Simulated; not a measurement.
# B8I8, r2SCAN: a self-consistent calculation at fixed positions

Program: an electronic-structure code (development build), plane waves with its own PAW datasets. The cell is a slab in vacuum. It was generated, and needn't be a real material.

## Input

Lengths are in Å, energies in eV and positions fractional. Keys for the starting density, mixing and convergence are left out.

```yaml
crystal:
  lattice:
    - [4.015118, 0.0, 0.0]
    - [0.036107, -6.434777, 0.0]
    - [0.0, 0.0, 25.003414]
  atoms:
    - { symbol: B, position: [0.13775, 0.995754, 0.283949] }
    - { symbol: B, position: [0.148899, 0.996574, 0.570271] }
    - { symbol: B, position: [0.668555, 0.97581, 0.155642] }
    - { symbol: B, position: [0.659705, 0.966862, 0.458148] }
    - { symbol: B, position: [0.764817, 0.458688, 0.138238] }
    - { symbol: B, position: [0.705268, 0.475711, 0.425922] }
    - { symbol: B, position: [0.268278, 0.484113, 0.019362] }
    - { symbol: B, position: [0.165927, 0.512255, 0.299123] }
    - { symbol: I, position: [0.21805, 0.181228, 0.098428] }
    - { symbol: I, position: [0.085374, 0.191096, 0.390561] }
    - { symbol: I, position: [0.715658, 0.798677, 0.051182] }
    - { symbol: I, position: [0.691682, 0.803847, 0.348185] }
    - { symbol: I, position: [0.796231, 0.31554, 0.246207] }
    - { symbol: I, position: [0.654228, 0.306805, 0.54371] }
    - { symbol: I, position: [0.225033, 0.690158, 0.192885] }
    - { symbol: I, position: [0.100136, 0.679084, 0.492486] }
kpoints:
  mp_grid: { grid: [5, 3, 1], shift: [0.5, 0.5, 0.0] }
magnetization:
  spin_polarized: false
scf:
  occupations: { method: fermi_dirac }
  lower_state_search: "off"
hamiltonian:
  pseudopotentials: { kind: paw }
  xc: r2scan
basis:
  ecutwfc: 500
```

## Result

- Free energy: -61446.0402 eV per cell, -3840.3775 eV per atom (its zero depends on the PAW datasets)
- Energy extrapolated to zero smearing: -61446.0281 eV per cell
- Valence electrons: 160
- k-points at the start of the run: 8
- Spin: not polarised

Electrons near each atom are the smooth valence density's integral over a sphere (radii in Å: B 1.15, I 1.40). The spheres may overlap, only waves up to 11 Å⁻¹ are summed, and the values aren't ionic charges.

| Atom | Electrons |
|---|---|
| B 1 | 2.03 |
| B 2 | 1.90 |
| B 3 | 2.05 |
| B 4 | 2.00 |
| B 5 | 2.03 |
| B 6 | 2.07 |
| B 7 | 1.90 |
| B 8 | 2.11 |
| I 9 | 15.04 |
| I 10 | 15.05 |
| I 11 | 15.01 |
| I 12 | 15.02 |
| I 13 | 15.10 |
| I 14 | 15.00 |
| I 15 | 15.04 |
| I 16 | 15.03 |

Long-wave Fourier components of the smooth valence density, as its integral over the cell times exp(-iG·r), in electrons:

| h k l | d, Å | Re | Im |
|---|---|---|---|
| 0 0 1 | 25.003 | -23.0 | -79.9 |
| 0 0 2 | 12.502 | 20.1 | -14.1 |
| 0 0 3 | 8.335 | -15.7 | -14.8 |
| 0 1 0 | 6.435 | -1.97 | 0.49 |
| 0 0 4 | 6.251 | 5.73 | -21.9 |
| 0 1 1 | 6.232 | 10.1 | 7.88 |
| 0 1 -1 | 6.232 | 3.98 | 9.87 |
| 0 1 2 | 5.721 | -0.98 | 8.75 |
| 0 1 -2 | 5.721 | 7.48 | -1.02 |
| 0 1 3 | 5.093 | 25.6 | -17.3 |
| 0 1 -3 | 5.093 | 8.86 | 24.2 |
| 0 0 5 | 5.001 | -3.35 | 2.91 |
| 0 1 4 | 4.484 | -30.9 | 0.27 |
| 0 1 -4 | 4.484 | -16.9 | 21.0 |

This state isn't known to be the ground state.
